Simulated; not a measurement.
# Li3CaB2, r2SCAN: a self-consistent calculation at fixed positions

Program: an electronic-structure code (development build), plane waves with its own PAW datasets. The cell is a known structure type with other elements put in, at an estimated volume, with no exact symmetry. It was generated, and needn't be a real material.

## Input

Lengths are in Å, energies in eV and positions fractional. Keys for the starting density, mixing and convergence are left out.

```yaml
crystal:
  lattice:
    - [5.49674862, -0.02836921, -0.01163309]
    - [-2.77294299, 4.754347, -0.00158601]
    - [-0.00611705, -0.00449503, 2.88874887]
  atoms:
    - { symbol: Li, position: [0.494985, 0.000786, 0.981176] }
    - { symbol: Li, position: [0.482869, 0.486065, 0.040794] }
    - { symbol: Li, position: [0.982343, 0.490491, 0.990809] }
    - { symbol: Ca, position: [0.989528, 0.999021, 0.486168] }
    - { symbol: B, position: [0.339551, 0.679844, 0.482695] }
    - { symbol: B, position: [0.661724, 0.327206, 0.470004] }
kpoints:
  mp_grid: { grid: [4, 4, 6], shift: [0.5, 0.0, 0.0] }
magnetization:
  spin_polarized: false
scf:
  occupations: { method: methfessel_paxton, width: 0.0413 }
  lower_state_search: "off"
hamiltonian:
  pseudopotentials: { kind: paw }
  xc: r2scan
basis:
  ecutwfc: 500
```

## Result

- Free energy: -2745.7034 eV per cell, -457.6172 eV per atom (its zero depends on the PAW datasets)
- Energy extrapolated to zero smearing: -2745.7033 eV per cell
- Valence electrons: 25
- k-points at the start of the run: 48
- Spin: not polarised

Electrons near each atom are the smooth valence density's integral over a sphere (radii in Å: Li 1.40, Ca 1.40, B 1.15). The spheres may overlap, only waves up to 11 Å⁻¹ are summed, and the values aren't ionic charges.

| Atom | Electrons |
|---|---|
| Li 1 | 3.56 |
| Li 2 | 3.46 |
| Li 3 | 3.44 |
| Ca 4 | 8.50 |
| B 5 | 2.39 |
| B 6 | 2.43 |

Long-wave Fourier components of the smooth valence density, as its integral over the cell times exp(-iG·r), in electrons:

| h k l | d, Å | Re | Im |
|---|---|---|---|
| 1 -1 0 | 4.777 | 2.67 | 0.24 |
| 0 1 0 | 4.740 | 3.03 | -0.28 |
| 1 0 0 | 4.734 | 2.59 | 0.45 |
| 0 0 1 | 2.889 | -2.55 | -1.03 |
| 1 -2 0 | 2.752 | 5.55 | 0.39 |
| 2 -1 0 | 2.748 | 5.49 | 0.26 |
| 1 1 0 | 2.727 | 5.44 | 0.29 |
| 1 -1 -1 | 2.474 | -5.58 | 0.62 |
| 1 0 -1 | 2.472 | -5.52 | -0.41 |
| 0 1 -1 | 2.470 | -5.54 | -0.55 |
| 1 -1 1 | 2.470 | -5.63 | -1.39 |
| 0 1 1 | 2.463 | -5.72 | -0.05 |
| 1 0 1 | 2.460 | -5.43 | -0.29 |
| 2 -2 0 | 2.388 | 8.66 | 0.87 |

This state isn't known to be the ground state.
